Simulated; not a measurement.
# HgPtLiGe, PBE: a self-consistent calculation at fixed positions

Program: an electronic-structure code (development build), plane waves with its own PAW datasets. The cell is a known structure type with other elements put in, then strained and with its atoms displaced. It was generated, and needn't be a real material.

## Input

Lengths are in Å, energies in eV and positions fractional. Keys for the starting density, mixing and convergence are left out.

```yaml
crystal:
  lattice:
    - [0.050701, 3.184879, 3.134296]
    - [3.229839, 0.019895, 3.165102]
    - [3.284827, 3.270672, -0.035092]
  atoms:
    - { symbol: Hg, position: [0.489814, 0.492368, 0.497142] }
    - { symbol: Pt, position: [0.241022, 0.245435, 0.263857] }
    - { symbol: Li, position: [0.735314, 0.760101, 0.742835] }
    - { symbol: Ge, position: [0.99438, 0.017208, 0.988264] }
kpoints:
  mp_grid: { grid: [5, 5, 5], shift: [0.5, 0.5, 0.5] }
magnetization:
  spin_polarized: false
scf:
  occupations: { method: fermi_dirac }
  lower_state_search: "off"
hamiltonian:
  pseudopotentials: { kind: paw }
  xc: pbe
basis:
  ecutwfc: 420
```

## Result

- Free energy: -30837.2193 eV per cell, -7709.3048 eV per atom (its zero depends on the PAW datasets)
- Energy extrapolated to zero smearing: -30837.2051 eV per cell
- Valence electrons: 55
- k-points at the start of the run: 63
- Spin: not polarised

Electrons near each atom are the smooth valence density's integral over a sphere (radii in Å: Hg 1.40, Pt 1.40, Li 1.40, Ge 1.40). The spheres may overlap, only waves up to 11 Å⁻¹ are summed, and the values aren't ionic charges.

| Atom | Electrons |
|---|---|
| Hg 1 | 18.77 |
| Pt 2 | 17.00 |
| Li 3 | 2.83 |
| Ge 4 | 12.77 |

Long-wave Fourier components of the smooth valence density, as its integral over the cell times exp(-iG·r), in electrons:

| h k l | d, Å | Re | Im |
|---|---|---|---|
| 0 0 1 | 3.768 | -5.10 | -10.3 |
| 1 1 1 | 3.713 | -3.49 | 8.92 |
| 0 1 0 | 3.685 | -3.30 | -12.6 |
| 1 0 0 | 3.637 | -3.17 | -11.2 |
| 0 1 1 | 3.231 | 9.73 | 1.24 |
| 1 0 1 | 3.216 | 9.65 | 2.26 |
| 1 1 0 | 3.167 | 9.60 | -0.29 |
| 1 1 2 | 2.317 | 27.1 | 1.49 |
| 0 1 -1 | 2.280 | 26.6 | -0.43 |
| 1 0 -1 | 2.262 | 26.4 | 1.30 |
| 1 2 1 | 2.260 | 26.3 | 1.01 |
| 1 -1 0 | 2.243 | 26.2 | 1.73 |
| 2 1 1 | 2.233 | 25.9 | 2.71 |
| 1 0 2 | 1.966 | 0.57 | 5.22 |

This state isn't known to be the ground state.
